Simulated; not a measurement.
# Ba2CaMoO5, PBE: a self-consistent calculation at fixed positions

Program: an electronic-structure code (development build), plane waves with its own PAW datasets. The cell is a crystal's, with a point defect. It was generated, and needn't be a real material.

## Input

Lengths are in Å, energies in eV and positions fractional. Keys for the starting density, mixing and convergence are left out.

```yaml
crystal:
  lattice:
    - [-0.025251, 4.059573, 4.101613]
    - [4.080926, -0.029509, 4.105871]
    - [4.081371, 4.064276, -0.029953]
  atoms:
    - { symbol: Ba, position: [0.283111, 0.28246, 0.187034] }
    - { symbol: Ba, position: [0.752822, 0.779108, 0.774256] }
    - { symbol: Ca, position: [0.017775, 0.984488, 0.983513] }
    - { symbol: Mo, position: [0.500663, 0.4791, 0.508127] }
    - { symbol: O, position: [0.747272, 0.315213, 0.27466] }
    - { symbol: O, position: [0.27479, 0.72825, 0.239549] }
    - { symbol: O, position: [0.32324, 0.721618, 0.693655] }
    - { symbol: O, position: [0.245224, 0.253695, 0.732764] }
    - { symbol: O, position: [0.763641, 0.729326, 0.229363] }
kpoints:
  mp_grid: { grid: [4, 4, 4], shift: [0.5, 0.5, 0.5] }
magnetization:
  spin_polarized: false
scf:
  occupations: { method: fermi_dirac, width: 0.0182 }
  lower_state_search: "off"
hamiltonian:
  pseudopotentials: { kind: paw }
  xc: pbe
total_charge: -2
basis:
  ecutwfc: 420
```

## Result

- Free energy: -21490.4151 eV per cell, -2387.8239 eV per atom (its zero depends on the PAW datasets)
- Energy extrapolated to zero smearing: -21490.4133 eV per cell
- Valence electrons: 76
- k-points at the start of the run: 32
- Spin: not polarised

Electrons near each atom are the smooth valence density's integral over a sphere (radii in Å: Ba 1.40, Ca 1.40, Mo 1.40, O 0.95). The spheres may overlap, only waves up to 11 Å⁻¹ are summed, and the values aren't ionic charges.

| Atom | Electrons |
|---|---|
| Ba 1 | 7.57 |
| Ba 2 | 7.59 |
| Ca 3 | 9.25 |
| Mo 4 | 14.52 |
| O 5 | 5.96 |
| O 6 | 5.77 |
| O 7 | 5.87 |
| O 8 | 5.78 |
| O 9 | 5.76 |

Long-wave Fourier components of the smooth valence density, as its integral over the cell times exp(-iG·r), in electrons:

| h k l | d, Å | Re | Im |
|---|---|---|---|
| 0 0 1 | 4.743 | -1.94 | -3.74 |
| 0 1 0 | 4.743 | -7.85 | 4.97 |
| 1 0 0 | 4.736 | -6.99 | -5.35 |
| 1 1 1 | 4.697 | -8.31 | -4.22 |
| 1 1 0 | 4.119 | 11.3 | 0.59 |
| 0 1 1 | 4.094 | 13.4 | 6.00 |
| 1 0 1 | 4.077 | 21.5 | -0.65 |
| 1 0 -1 | 2.913 | 7.07 | 0.61 |
| 0 1 -1 | 2.909 | 13.9 | -2.17 |
| 1 -1 0 | 2.897 | 16.0 | -0.39 |
| 1 2 1 | 2.894 | 7.50 | 1.89 |
| 2 1 1 | 2.885 | 13.5 | -5.98 |
| 1 1 2 | 2.880 | 15.2 | 3.64 |
| 1 1 -1 | 2.489 | -3.89 | 3.50 |

This state isn't known to be the ground state.
